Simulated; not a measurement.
# Ba2Ti2O6, r2SCAN +U: a self-consistent calculation at fixed positions

Program: an electronic-structure code (development build), plane waves with its own PAW datasets. The cell matches entry 2100858 of the Crystallography Open Database, at 0.973 times its volume per atom.

## Input

Lengths are in Å, energies in eV and positions fractional. Keys for the starting density, mixing and convergence are left out.

```yaml
crystal:
  lattice:
    - [3.96341968, 0.0, 3.98145414]
    - [0.0, 3.96341968, 0.0]
    - [3.96341968, 0.0, -3.98145414]
  atoms:
    - { symbol: Ba, position: [0.0, 0.0, 0.0] }
    - { symbol: Ba, position: [0.5, 0.0, 0.5] }
    - { symbol: Ti, position: [0.491, 0.5, 0.009] }
    - { symbol: Ti, position: [0.991, 0.5, 0.509] }
    - { symbol: O, position: [0.258, 0.5, 0.242] }
    - { symbol: O, position: [0.758, 0.5, 0.742] }
    - { symbol: O, position: [0.0075, 0.0, 0.4925] }
    - { symbol: O, position: [0.5075, 0.0, 0.9925] }
    - { symbol: O, position: [0.2575, 0.5, 0.7425] }
    - { symbol: O, position: [0.7575, 0.5, 0.2425] }
kpoints:
  mp_grid: { grid: [3, 5, 3], shift: [0.0, 0.5, 0.0] }
magnetization:
  spin_polarized: true
scf:
  occupations: { method: fermi_dirac }
hamiltonian:
  pseudopotentials: { kind: paw }
  xc: r2scan
  hubbard:
    projectors: all-electron-ortho-atomic
    sites: [{ species: Ti, l: d, u: 4.1, j: 0.57 }]
basis:
  ecutwfc: 500
```

## Result

- Free energy: -20361.5356 eV per cell, -2036.1536 eV per atom (its zero depends on the PAW datasets)
- Energy extrapolated to zero smearing: -20361.5356 eV per cell
- Valence electrons: 80
- k-points at the start of the run: 12
- Spin: collinear, with every site's spin moment under 0.01 μB

Electrons near each atom are the smooth valence density's integral over a sphere (radii in Å: Ba 1.40, Ti 1.40, O 0.95). The spheres may overlap, only waves up to 11 Å⁻¹ are summed, and the values aren't ionic charges.

| Atom | Electrons |
|---|---|
| Ba 1 | 7.46 |
| Ba 2 | 7.46 |
| Ti 3 | 11.77 |
| Ti 4 | 11.77 |
| O 5 | 5.79 |
| O 6 | 5.79 |
| O 7 | 5.78 |
| O 8 | 5.78 |
| O 9 | 5.78 |
| O 10 | 5.78 |

Long-wave Fourier components of the smooth valence density, as its integral over the cell times exp(-iG·r), in electrons:

| h k l | d, Å | Re | Im |
|---|---|---|---|
| 1 0 -1 | 3.982 | -16.8 | -1.05 |
| 0 1 0 | 3.963 | -16.9 | 0.00 |
| 1 0 1 | 3.963 | -16.9 | 0.00 |
| 0 0 2 | 2.809 | 10.7 | -2.44 |
| 1 1 -1 | 2.809 | 10.7 | 2.44 |
| 1 -1 -1 | 2.809 | 10.7 | 2.44 |
| 2 0 0 | 2.809 | 10.7 | 2.44 |
| 1 1 1 | 2.803 | 10.6 | 0.00 |
| 1 -1 1 | 2.803 | 10.6 | 0.00 |
| 0 1 2 | 2.292 | 14.2 | 3.41 |
| 0 1 -2 | 2.292 | 14.2 | -3.41 |
| 2 1 0 | 2.292 | 14.2 | -3.41 |
| 2 -1 0 | 2.292 | 14.2 | -3.41 |
| 2 0 -2 | 1.991 | 28.9 | -1.46 |

This state isn't known to be the ground state.
